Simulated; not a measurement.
# InLu3N2Tm3Tl, a composed functional: a self-consistent calculation at fixed positions

Program: an electronic-structure code (development build), plane waves with its own PAW datasets. The cell is a stack of two films. It was generated, and needn't be a real material.

## Input

Lengths are in Å, energies in eV and positions fractional. Keys for the starting density, mixing and convergence are left out.

```yaml
crystal:
  lattice:
    - [4.758343, -0.005768, -0.016763]
    - [0.005768, -4.778185, 0.010971]
    - [-0.037031, -0.024236, 10.481554]
  atoms:
    - { symbol: In, position: [0.276939, 0.846007, 0.341235] }
    - { symbol: Lu, position: [0.815472, 0.309873, 0.326048] }
    - { symbol: Lu, position: [0.805281, 0.793277, 0.1009] }
    - { symbol: Lu, position: [0.330044, 0.347041, 0.119856] }
    - { symbol: "N", position: [0.790186, 0.297272, 0.097497] }
    - { symbol: "N", position: [0.02971, 0.033679, 0.839874] }
    - { symbol: Tm, position: [0.528491, 0.052966, 0.823323], spin: 2.0 }
    - { symbol: Tm, position: [0.028419, 0.05562, 0.589426], spin: 2.0 }
    - { symbol: Tm, position: [0.047735, 0.567957, 0.825324], spin: 2.0 }
    - { symbol: Tl, position: [0.526659, 0.561404, 0.608502] }
kpoints:
  mp_grid: { grid: [4, 4, 2], shift: [0.5, 0.0, 0.5] }
magnetization:
  spin_polarized: true
scf:
  occupations: { method: fermi_dirac }
hamiltonian:
  pseudopotentials: { kind: paw }
  xc:
    exchange: { pbe: { weight: 1.0, kappa: 1.187, mu: 0.1723 } }
    correlation: pbesol
basis:
  ecutwfc: 420
```

## Result

- Free energy: -100389.3259 eV per cell, -10038.9326 eV per atom (its zero depends on the PAW datasets)
- Energy extrapolated to zero smearing: -100388.9436 eV per cell
- Valence electrons: 180
- k-points at the start of the run: 16
- Spin: collinear
- Total spin moment of the cell: about 4.0 μB

Electrons near each atom are the smooth valence density's integral over a sphere (radii in Å: In 1.40, Lu 1.40, N 1.02, Tm 1.40, Tl 1.40). The spheres may overlap, only waves up to 11 Å⁻¹ are summed, and the values aren't ionic charges. The spin moments are the program's own, from other spheres that don't overlap.

| Atom | Electrons | Spin moment, μB |
|---|---|---|
| In 1 | 11.51 | 0.00 |
| Lu 2 | 22.87 | 0.00 |
| Lu 3 | 22.91 | -0.01 |
| Lu 4 | 22.96 | -0.01 |
| N 5 | 4.78 | 0.00 |
| N 6 | 4.74 | 0.05 |
| Tm 7 | 20.92 | 1.36 |
| Tm 8 | 20.84 | 1.28 |
| Tm 9 | 20.97 | 1.36 |
| Tl 10 | 11.38 | 0.01 |

Long-wave Fourier components of the smooth valence density, as its integral over the cell times exp(-iG·r), in electrons:

| h k l | d, Å | Re | Im |
|---|---|---|---|
| 0 0 1 | 10.481 | 17.4 | -2.11 |
| 0 0 2 | 5.241 | -22.3 | -11.1 |
| 0 1 0 | 4.778 | 4.28 | -14.2 |
| 1 0 0 | 4.758 | 17.6 | 9.76 |
| 0 1 1 | 4.355 | -22.1 | 23.1 |
| 1 0 -1 | 4.344 | -23.0 | -0.53 |
| 0 1 -1 | 4.340 | 1.23 | -7.86 |
| 1 0 1 | 4.321 | 3.65 | 5.66 |
| 0 1 2 | 3.539 | 8.65 | 10.4 |
| 1 0 -2 | 3.535 | 3.78 | -3.33 |
| 0 1 -2 | 3.523 | 2.21 | 5.44 |
| 1 0 2 | 3.510 | 1.23 | 2.25 |
| 0 0 3 | 3.494 | -23.8 | -15.5 |
| 1 1 0 | 3.376 | -3.37 | 11.6 |

This state isn't known to be the ground state. An open f shell has many self-consistent states, and a run often ends in a higher one.
